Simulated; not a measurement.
# Rb2Au2Se2, PBEsol: a self-consistent calculation at fixed positions

Program: an electronic-structure code (development build), plane waves with its own PAW datasets. The cell is a known structure type with other elements put in, at an estimated volume. It was generated, and needn't be a real material.

## Input

Lengths are in Å, energies in eV and positions fractional. Keys for the starting density, mixing and convergence are left out.

```yaml
crystal:
  lattice:
    - [3.416181, 4.177734, 0.0]
    - [3.416181, -4.177734, 0.0]
    - [0.0, 0.0, -6.788109]
  atoms:
    - { symbol: Rb, position: [0.3753, 0.6247, 0.75] }
    - { symbol: Rb, position: [0.6247, 0.3753, 0.25] }
    - { symbol: Au, position: [0.0, 0.0, 0.0] }
    - { symbol: Au, position: [0.0, 0.0, 0.5] }
    - { symbol: Se, position: [0.8, 0.2, 0.75] }
    - { symbol: Se, position: [0.2, 0.8, 0.25] }
kpoints:
  mp_grid: { grid: [4, 4, 3], shift: [0.5, 0.5, 0.0] }
magnetization:
  spin_polarized: false
scf:
  occupations: { method: gaussian, width: 0.0142 }
  lower_state_search: "off"
hamiltonian:
  pseudopotentials: { kind: paw }
  xc: pbesol
basis:
  ecutwfc: 420
```

## Result

- Free energy: -43300.6004 eV per cell, -7216.7667 eV per atom (its zero depends on the PAW datasets)
- Energy extrapolated to zero smearing: -43300.6004 eV per cell
- Valence electrons: 88
- k-points at the start of the run: 12
- Spin: not polarised

Electrons near each atom are the smooth valence density's integral over a sphere (radii in Å: Rb 1.40, Au 1.40, Se 1.40). The spheres may overlap, only waves up to 11 Å⁻¹ are summed, and the values aren't ionic charges.

| Atom | Electrons |
|---|---|
| Rb 1 | 7.45 |
| Rb 2 | 7.45 |
| Au 3 | 17.94 |
| Au 4 | 17.94 |
| Se 5 | 15.23 |
| Se 6 | 15.23 |

Long-wave Fourier components of the smooth valence density, as its integral over the cell times exp(-iG·r), in electrons:

| h k l | d, Å | Re | Im |
|---|---|---|---|
| 0 1 0 | 5.289 | 31.5 | 0.00 |
| 1 0 0 | 5.289 | 31.5 | 0.00 |
| 1 -1 0 | 4.178 | 8.22 | 0.00 |
| 0 1 1 | 4.172 | 16.5 | 0.00 |
| 0 1 -1 | 4.172 | -16.5 | 0.00 |
| 1 0 1 | 4.172 | -16.5 | 0.00 |
| 1 0 -1 | 4.172 | 16.5 | 0.00 |
| 1 -1 1 | 3.558 | -24.1 | 0.00 |
| 1 -1 -1 | 3.558 | 24.1 | 0.00 |
| 1 1 0 | 3.416 | 58.7 | 0.00 |
| 0 0 2 | 3.394 | -7.40 | 0.00 |
| 0 1 2 | 2.857 | 21.5 | 0.00 |
| 0 1 -2 | 2.857 | 21.5 | 0.00 |
| 1 0 2 | 2.857 | 21.5 | 0.00 |

This state isn't known to be the ground state.
